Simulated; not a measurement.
# Cu4Sc4O8, PBE +U: a self-consistent calculation at fixed positions

Program: an electronic-structure code (development build), plane waves with its own PAW datasets. The cell matches entry 4000165 of the Crystallography Open Database, at 1.032 times its volume per atom.

## Input

Lengths are in Å, energies in eV and positions fractional. Keys for the starting density, mixing and convergence are left out.

```yaml
crystal:
  lattice:
    - [1.63291204, 2.82828551, 0.0]
    - [4.89873611, -2.82828551, 0.0]
    - [0.0, 0.0, 11.53927874]
  atoms:
    - { symbol: Cu, position: [0.0, 0.3333, 0.25] }
    - { symbol: Cu, position: [0.5, 0.8333, 0.25] }
    - { symbol: Cu, position: [0.49995, 0.16665, 0.75] }
    - { symbol: Cu, position: [0.99995, 0.66665, 0.75] }
    - { symbol: Sc, position: [0.0, 0.0, 0.0] }
    - { symbol: Sc, position: [0.5, 0.5, 0.0] }
    - { symbol: Sc, position: [0.0, 0.0, 0.5] }
    - { symbol: Sc, position: [0.5, 0.5, 0.5] }
    - { symbol: O, position: [0.0, 0.3333, 0.08976] }
    - { symbol: O, position: [0.5, 0.8333, 0.08976] }
    - { symbol: O, position: [0.49995, 0.16665, 0.58976] }
    - { symbol: O, position: [0.99995, 0.66665, 0.58976] }
    - { symbol: O, position: [0.0, 0.3333, 0.41024] }
    - { symbol: O, position: [0.5, 0.8333, 0.41024] }
    - { symbol: O, position: [5.0e-05, 0.66665, 0.91024] }
    - { symbol: O, position: [0.50005, 0.16665, 0.91024] }
kpoints:
  mp_grid: { grid: [6, 3, 2], shift: [0.0, 0.0, 0.0] }
magnetization:
  spin_polarized: true
scf:
  occupations: { method: fermi_dirac, width: 0.1141 }
hamiltonian:
  pseudopotentials: { kind: paw }
  xc: pbe
  hubbard:
    projectors: all-electron-ortho-atomic
    sites: [{ species: Cu, l: d, u_eff: 4.14 }]
basis:
  ecutwfc: 420
```

## Result

- Free energy: -39599.2713 eV per cell, -2474.9545 eV per atom (its zero depends on the PAW datasets)
- Energy extrapolated to zero smearing: -39599.2713 eV per cell
- Valence electrons: 168
- k-points at the start of the run: 20
- Spin: collinear, with every site's spin moment under 0.01 μB

Electrons near each atom are the smooth valence density's integral over a sphere (radii in Å: Cu 1.40, Sc 1.40, O 0.95). The spheres may overlap, only waves up to 11 Å⁻¹ are summed, and the values aren't ionic charges.

| Atom | Electrons |
|---|---|
| Cu 1 | 18.93 |
| Cu 2 | 18.93 |
| Cu 3 | 18.93 |
| Cu 4 | 18.93 |
| Sc 5 | 9.84 |
| Sc 6 | 9.84 |
| Sc 7 | 9.84 |
| Sc 8 | 9.84 |
| O 9 | 5.74 |
| O 10 | 5.74 |
| O 11 | 5.74 |
| O 12 | 5.74 |
| O 13 | 5.74 |
| O 14 | 5.74 |
| O 15 | 5.74 |
| O 16 | 5.74 |

Long-wave Fourier components of the smooth valence density, as its integral over the cell times exp(-iG·r), in electrons:

| h k l | d, Å | Re | Im |
|---|---|---|---|
| 0 0 2 | 5.770 | -14.4 | 0.00 |
| 0 0 4 | 2.885 | 59.7 | 0.00 |
| 1 1 0 | 2.828 | -21.9 | -0.01 |
| 0 2 0 | 2.828 | -21.9 | -0.01 |
| 1 -1 0 | 2.828 | -21.9 | 0.00 |
| 1 1 1 | 2.747 | -64.0 | -0.02 |
| 1 1 -1 | 2.747 | 64.0 | 0.02 |
| 0 2 1 | 2.747 | 64.0 | 0.02 |
| 0 2 -1 | 2.747 | -64.0 | -0.02 |
| 1 -1 1 | 2.747 | 64.0 | 0.00 |
| 1 -1 -1 | 2.747 | -64.0 | 0.00 |
| 1 1 2 | 2.540 | 41.5 | 0.01 |
| 1 1 -2 | 2.540 | 41.6 | 0.00 |
| 0 2 2 | 2.540 | 41.5 | 0.01 |

This state isn't known to be the ground state.
